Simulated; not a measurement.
# Au4Ge4, PBE: a self-consistent calculation at fixed positions

Program: an electronic-structure code (development build), plane waves with its own PAW datasets. The cell is disordered. It was generated, and needn't be a real material.

## Input

Lengths are in Å, energies in eV and positions fractional. Keys for the starting density, mixing and convergence are left out.

```yaml
crystal:
  lattice:
    - [5.200355, 0.219534, -0.073988]
    - [-1.414724, 5.552039, 0.760379]
    - [1.167474, 0.453701, 5.095619]
  atoms:
    - { symbol: Au, position: [0.633658, 0.955887, 0.510873] }
    - { symbol: Au, position: [0.135997, 0.143545, 0.586121] }
    - { symbol: Au, position: [0.044464, 0.263915, 0.082955] }
    - { symbol: Au, position: [0.840814, 0.690135, 0.86729] }
    - { symbol: Ge, position: [0.353871, 0.59874, 0.344555] }
    - { symbol: Ge, position: [0.532836, 0.26833, 0.142038] }
    - { symbol: Ge, position: [0.290297, 0.911133, 0.981643] }
    - { symbol: Ge, position: [0.836206, 0.581898, 0.3867] }
kpoints:
  mp_grid: { grid: [4, 3, 4], shift: [0.5, 0.5, 0.5] }
magnetization:
  spin_polarized: false
scf:
  occupations: { method: fermi_dirac }
  lower_state_search: "off"
hamiltonian:
  pseudopotentials: { kind: paw }
  xc: pbe
basis:
  ecutwfc: 420
```

## Result

- Free energy: -69775.0836 eV per cell, -8721.8855 eV per atom (its zero depends on the PAW datasets)
- Energy extrapolated to zero smearing: -69775.0272 eV per cell
- Valence electrons: 132
- k-points at the start of the run: 24
- Spin: not polarised

Electrons near each atom are the smooth valence density's integral over a sphere (radii in Å: Au 1.40, Ge 1.40). The spheres may overlap, only waves up to 11 Å⁻¹ are summed, and the values aren't ionic charges.

| Atom | Electrons |
|---|---|
| Au 1 | 17.98 |
| Au 2 | 18.00 |
| Au 3 | 17.98 |
| Au 4 | 17.95 |
| Ge 5 | 13.07 |
| Ge 6 | 13.17 |
| Ge 7 | 13.03 |
| Ge 8 | 12.92 |

Long-wave Fourier components of the smooth valence density, as its integral over the cell times exp(-iG·r), in electrons:

| h k l | d, Å | Re | Im |
|---|---|---|---|
| 0 1 0 | 5.531 | 6.72 | -1.93 |
| 0 0 1 | 5.014 | -1.34 | -12.5 |
| 1 0 0 | 4.929 | 7.65 | 0.39 |
| 1 -1 0 | 4.238 | 10.4 | -2.58 |
| 0 1 1 | 4.175 | -17.3 | 11.7 |
| 1 0 1 | 4.066 | 4.38 | 4.92 |
| 0 1 -1 | 3.380 | 6.60 | -22.7 |
| 1 -1 1 | 3.332 | 1.33 | -9.11 |
| 1 1 0 | 3.296 | -22.8 | -17.1 |
| 1 1 1 | 3.223 | 12.6 | -19.1 |
| 1 -1 -1 | 3.149 | -13.0 | -28.5 |
| 1 0 -1 | 3.140 | 10.2 | -18.9 |
| 0 2 0 | 2.765 | -9.07 | -16.5 |
| 1 -2 0 | 2.716 | -15.6 | 16.5 |

This state isn't known to be the ground state.
